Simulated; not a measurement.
# PPr, PBE: a self-consistent calculation at fixed positions

Program: an electronic-structure code (development build), plane waves with its own PAW datasets. The cell matches entry 1538907 of the Crystallography Open Database, at 0.966 times its volume per atom.

## Input

Lengths are in Å, energies in eV and positions fractional. Keys for the starting density, mixing and convergence are left out.

```yaml
crystal:
  lattice:
    - [0.0, 2.923501, 2.923501]
    - [2.923501, 0.0, 2.923501]
    - [2.923501, 2.923501, 0.0]
  atoms:
    - { symbol: P, position: [0.0, 0.0, 0.0] }
    - { symbol: Pr, position: [0.5, 0.5, 0.5] }
kpoints:
  mp_grid: { grid: [5, 5, 5], shift: [0.0, 0.0, 0.0] }
magnetization:
  spin_polarized: false
scf:
  occupations: { method: fermi_dirac }
  lower_state_search: "off"
hamiltonian:
  pseudopotentials: { kind: paw }
  xc: pbe
basis:
  ecutwfc: 420
```

## Result

- Free energy: -7692.8371 eV per cell, -3846.4186 eV per atom (its zero depends on the PAW datasets)
- Energy extrapolated to zero smearing: -7692.6223 eV per cell
- Valence electrons: 18
- k-points at the start of the run: 10
- Spin: not polarised

Electrons near each atom are the smooth valence density's integral over a sphere (radii in Å: P 1.39, Pr 1.40). The spheres may overlap, only waves up to 11 Å⁻¹ are summed, and the values aren't ionic charges.

| Atom | Electrons |
|---|---|
| P 1 | 4.56 |
| Pr 2 | 10.39 |

Long-wave Fourier components of the smooth valence density, as its integral over the cell times exp(-iG·r), in electrons:

| h k l | d, Å | Re | Im |
|---|---|---|---|
| 1 1 1 | 3.376 | -4.17 | 0.00 |
| 0 0 1 | 3.376 | -4.17 | 0.00 |
| 0 1 0 | 3.376 | -4.17 | 0.00 |
| 1 0 0 | 3.376 | -4.17 | 0.00 |
| 0 1 1 | 2.924 | 7.05 | 0.00 |
| 1 0 1 | 2.924 | 7.05 | 0.00 |
| 1 1 0 | 2.924 | 7.05 | 0.00 |
| 0 1 -1 | 2.067 | 3.03 | 0.00 |
| 1 0 -1 | 2.067 | 3.03 | 0.00 |
| 1 1 2 | 2.067 | 3.03 | 0.00 |
| 1 2 1 | 2.067 | 3.03 | 0.00 |
| 1 -1 0 | 2.067 | 3.03 | 0.00 |
| 2 1 1 | 2.067 | 3.03 | 0.00 |
| 0 2 1 | 1.763 | -1.55 | 0.00 |

This state isn't known to be the ground state.
